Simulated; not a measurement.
# ThAu2In, a composed functional: a self-consistent calculation at fixed positions

Program: an electronic-structure code (development build), plane waves with its own PAW datasets. The cell is strained, with displaced atoms. It was generated, and needn't be a real material.

## Input

Lengths are in Å, energies in eV and positions fractional. Keys for the starting density, mixing and convergence are left out.

```yaml
crystal:
  lattice:
    - [-0.003847, 3.653736, 3.6961]
    - [3.514373, 0.071717, 3.620536]
    - [3.60117, 3.664969, -0.01508]
  atoms:
    - { symbol: Th, position: [0.501611, 0.494428, 0.478197] }
    - { symbol: Au, position: [0.205297, 0.251081, 0.289027] }
    - { symbol: Au, position: [0.719467, 0.767632, 0.758038] }
    - { symbol: In, position: [0.022972, 0.015544, 0.012131] }
kpoints:
  mp_grid: { grid: [3, 3, 3], shift: [0, 0, 0] }
magnetization:
  spin_polarized: false
scf:
  occupations: { method: fermi_dirac, width: 0.0392 }
hamiltonian:
  pseudopotentials: { kind: paw }
  xc:
    exchange: pbe
    correlation: pbe
    exx: { coeff: 0.332, omega: 0.176 }
basis:
  ecutwfc: 420
```

## Result

The hybrid ran on the mesh above. Its free energy and density were then corrected to a 4×5×4 mesh, by adding the change that a PBE run showed between the two meshes.

- Free energy: -45148.6164 eV per cell, -11287.1541 eV per atom (its zero depends on the PAW datasets)
- Valence electrons: 63
- k-points at the start of the run: 14
- Spin: not polarised

Electrons near each atom are the smooth valence density's integral over a sphere (radii in Å: Th 1.40, Au 1.40, In 1.40). The spheres may overlap, only waves up to 11 Å⁻¹ are summed, and the values aren't ionic charges.

| Atom | Electrons |
|---|---|
| Th 1 | 8.41 |
| Au 2 | 17.92 |
| Au 3 | 17.92 |
| In 4 | 11.40 |

Long-wave Fourier components of the smooth valence density, as its integral over the cell times exp(-iG·r), in electrons:

| h k l | d, Å | Re | Im |
|---|---|---|---|
| 0 0 1 | 4.219 | 0.44 | -1.23 |
| 1 0 0 | 4.199 | 4.43 | -0.97 |
| 1 1 1 | 4.194 | 2.88 | -4.05 |
| 0 1 0 | 4.085 | 4.80 | -1.23 |
| 1 1 0 | 3.665 | -12.9 | -6.80 |
| 1 0 1 | 3.622 | -13.3 | -3.63 |
| 0 1 1 | 3.558 | -12.8 | 4.96 |
| 2 1 1 | 2.598 | 28.0 | 2.82 |
| 1 0 -1 | 2.586 | 27.6 | 6.76 |
| 1 1 2 | 2.569 | 28.2 | -4.15 |
| 0 1 -1 | 2.554 | 28.5 | 1.37 |
| 1 2 1 | 2.521 | 27.7 | -2.69 |
| 1 -1 0 | 2.509 | 27.3 | 5.31 |
| 2 1 0 | 2.223 | 1.28 | -3.02 |

This state isn't known to be the ground state.
